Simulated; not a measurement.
# SbAuLi2, a composed functional: a self-consistent calculation at fixed positions

Program: an electronic-structure code (development build), plane waves with its own PAW datasets. The cell is a known structure type with other elements put in, at an estimated volume. It was generated, and needn't be a real material.

## Input

Lengths are in Å, energies in eV and positions fractional. Keys for the starting density, mixing and convergence are left out.

```yaml
crystal:
  lattice:
    - [0.0, 3.228693, 3.228693]
    - [3.228693, 0.0, 3.228693]
    - [3.228693, 3.228693, 0.0]
  atoms:
    - { symbol: Sb, position: [0.0, 0.0, 0.0] }
    - { symbol: Au, position: [0.75, 0.75, 0.75] }
    - { symbol: Li, position: [0.5, 0.5, 0.5] }
    - { symbol: Li, position: [0.25, 0.25, 0.25] }
kpoints:
  mp_grid: { grid: [5, 5, 5], shift: [0.0, 0.0, 0.0] }
magnetization:
  spin_polarized: false
scf:
  occupations: { method: fermi_dirac }
  lower_state_search: "off"
hamiltonian:
  pseudopotentials: { kind: paw }
  xc: { exchange: r2scan, correlation: pbe }
basis:
  ecutwfc: 500
```

## Result

- Free energy: -20072.9075 eV per cell, -5018.2269 eV per atom (its zero depends on the PAW datasets)
- Energy extrapolated to zero smearing: -20072.9016 eV per cell
- Valence electrons: 40
- k-points at the start of the run: 10
- Spin: not polarised

Electrons near each atom are the smooth valence density's integral over a sphere (radii in Å: Sb 1.40, Au 1.40, Li 1.40). The spheres may overlap, only waves up to 11 Å⁻¹ are summed, and the values aren't ionic charges.

| Atom | Electrons |
|---|---|
| Sb 1 | 13.26 |
| Au 2 | 17.95 |
| Li 3 | 2.70 |
| Li 4 | 2.74 |

Long-wave Fourier components of the smooth valence density, as its integral over the cell times exp(-iG·r), in electrons:

| h k l | d, Å | Re | Im |
|---|---|---|---|
| 0 0 1 | 3.728 | 8.38 | 11.7 |
| 0 1 0 | 3.728 | 8.38 | 11.7 |
| 1 0 0 | 3.728 | 8.38 | 11.7 |
| 1 1 1 | 3.728 | 8.38 | -11.7 |
| 0 1 1 | 3.229 | -3.03 | 0.00 |
| 1 0 1 | 3.229 | -3.03 | 0.00 |
| 1 1 0 | 3.229 | -3.03 | 0.00 |
| 1 2 1 | 2.283 | 18.5 | 0.00 |
| 2 1 1 | 2.283 | 18.5 | 0.00 |
| 0 1 -1 | 2.283 | 18.5 | 0.00 |
| 1 0 -1 | 2.283 | 18.5 | 0.00 |
| 1 1 2 | 2.283 | 18.5 | 0.00 |
| 1 -1 0 | 2.283 | 18.5 | 0.00 |
| 0 1 2 | 1.947 | 4.16 | -5.23 |

This state isn't known to be the ground state.
